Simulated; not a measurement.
# Pd5I2Co, a composed functional: a self-consistent calculation at fixed positions

Program: an electronic-structure code (development build), plane waves with its own PAW datasets. The cell is a crystal's, with a point defect. It was generated, and needn't be a real material.

## Input

Lengths are in Å, energies in eV and positions fractional. Keys for the starting density, mixing and convergence are left out.

```yaml
crystal:
  lattice:
    - [0.006447, 4.052147, -0.00295]
    - [4.042804, 0.006447, 0.004355]
    - [2.014114, 2.036417, -9.773429]
  atoms:
    - { symbol: Pd, position: [0.998926, 0.998762, 0.001283] }
    - { symbol: I, position: [0.19521, 0.174587, 0.636068] }
    - { symbol: I, position: [0.820373, 0.823492, 0.370796] }
    - { symbol: Pd, position: [0.574043, 0.08228, 0.824739] }
    - { symbol: Pd, position: [0.089886, 0.579123, 0.81789] }
    - { symbol: Pd, position: [0.397091, 0.906048, 0.180114] }
    - { symbol: Pd, position: [0.908883, 0.415985, 0.173798] }
    - { symbol: Co, position: [0.52266, 0.497144, 0.003443] }
kpoints:
  mp_grid: { grid: [5, 5, 2], shift: [0.5, 0.0, 0.5] }
magnetization:
  spin_polarized: false
scf:
  occupations: { method: fermi_dirac }
  lower_state_search: "off"
hamiltonian:
  pseudopotentials: { kind: paw }
  xc: { exchange: pbe, correlation: lda }
basis:
  ecutwfc: 420
```

## Result

- Free energy: -55424.4936 eV per cell, -6928.0617 eV per atom (its zero depends on the PAW datasets)
- Energy extrapolated to zero smearing: -55424.2375 eV per cell
- Valence electrons: 141
- k-points at the start of the run: 25
- Spin: not polarised

Electrons near each atom are the smooth valence density's integral over a sphere (radii in Å: Pd 1.40, I 1.40, Co 1.39). The spheres may overlap, only waves up to 11 Å⁻¹ are summed, and the values aren't ionic charges.

| Atom | Electrons |
|---|---|
| Pd 1 | 17.44 |
| I 2 | 15.17 |
| I 3 | 15.15 |
| Pd 4 | 17.39 |
| Pd 5 | 17.39 |
| Pd 6 | 17.38 |
| Pd 7 | 17.40 |
| Co 8 | 16.48 |

Long-wave Fourier components of the smooth valence density, as its integral over the cell times exp(-iG·r), in electrons:

| h k l | d, Å | Re | Im |
|---|---|---|---|
| 0 0 1 | 9.774 | 42.3 | 0.13 |
| 0 0 2 | 4.887 | -9.69 | -1.17 |
| 1 0 1 | 3.969 | 10.6 | 0.47 |
| 1 0 0 | 3.967 | 9.17 | -0.39 |
| 0 1 0 | 3.961 | 10.2 | 0.42 |
| 0 1 1 | 3.957 | 9.15 | -0.54 |
| 1 0 2 | 3.443 | -21.5 | 4.36 |
| 1 0 -1 | 3.439 | -22.0 | 2.72 |
| 0 1 -1 | 3.439 | -23.2 | -1.06 |
| 0 1 2 | 3.432 | -20.3 | 1.25 |
| 0 0 3 | 3.258 | -5.69 | -3.10 |
| 1 1 1 | 2.867 | -2.07 | -6.53 |
| 1 -1 0 | 2.857 | -2.23 | -4.01 |
| 1 0 3 | 2.816 | 15.6 | -0.31 |

This state isn't known to be the ground state.
